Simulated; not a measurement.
# CdN2Br2, BLYP: a self-consistent calculation at fixed positions

Program: an electronic-structure code (development build), plane waves with its own PAW datasets. The cell is a known structure type with other elements put in, at an estimated volume. It was generated, and needn't be a real material.

## Input

Lengths are in Å, energies in eV and positions fractional. Keys for the starting density, mixing and convergence are left out.

```yaml
crystal:
  lattice:
    - [-4.122297, 0.0, 0.0]
    - [0.0, -4.31501, 4.257352]
    - [0.0, 4.31501, 4.257352]
  atoms:
    - { symbol: Cd, position: [0.0, 0.0, 0.0] }
    - { symbol: "N", position: [0.0, 0.75, 0.25] }
    - { symbol: "N", position: [0.0, 0.25, 0.75] }
    - { symbol: Br, position: [0.5, 0.226, 0.226] }
    - { symbol: Br, position: [0.5, 0.774, 0.774] }
kpoints:
  mp_grid: { grid: [5, 3, 3], shift: [0.5, 0.0, 0.0] }
magnetization:
  spin_polarized: false
scf:
  occupations: { method: fermi_dirac, width: 0.0195 }
  lower_state_search: "off"
hamiltonian:
  pseudopotentials: { kind: paw }
  xc: blyp
basis:
  ecutwfc: 420
```

## Result

- Free energy: -14619.5077 eV per cell, -2923.9015 eV per atom (its zero depends on the PAW datasets)
- Energy extrapolated to zero smearing: -14619.4866 eV per cell
- Valence electrons: 44
- k-points at the start of the run: 12
- Spin: not polarised

Electrons near each atom are the smooth valence density's integral over a sphere (radii in Å: Cd 1.40, N 1.02, Br 1.40). The spheres may overlap, only waves up to 11 Å⁻¹ are summed, and the values aren't ionic charges.

| Atom | Electrons |
|---|---|
| Cd 1 | 18.76 |
| N 2 | 4.17 |
| N 3 | 4.17 |
| Br 4 | 5.88 |
| Br 5 | 5.88 |

Long-wave Fourier components of the smooth valence density, as its integral over the cell times exp(-iG·r), in electrons:

| h k l | d, Å | Re | Im |
|---|---|---|---|
| 0 0 1 | 6.061 | 19.3 | 0.00 |
| 0 1 0 | 6.061 | 19.3 | 0.00 |
| 0 1 -1 | 4.315 | 17.0 | 0.00 |
| 0 1 1 | 4.257 | 15.5 | 0.00 |
| 1 0 0 | 4.122 | 15.0 | 0.00 |
| 1 0 1 | 3.409 | 13.3 | 0.00 |
| 1 0 -1 | 3.409 | 13.3 | 0.00 |
| 1 1 0 | 3.409 | 13.3 | 0.00 |
| 1 -1 0 | 3.409 | 13.3 | 0.00 |
| 0 0 2 | 3.031 | 1.69 | 0.00 |
| 0 2 0 | 3.031 | 1.69 | 0.00 |
| 1 1 -1 | 2.981 | 1.48 | 0.00 |
| 1 -1 1 | 2.981 | 1.48 | 0.00 |
| 1 1 1 | 2.962 | 24.9 | 0.00 |

This state isn't known to be the ground state.
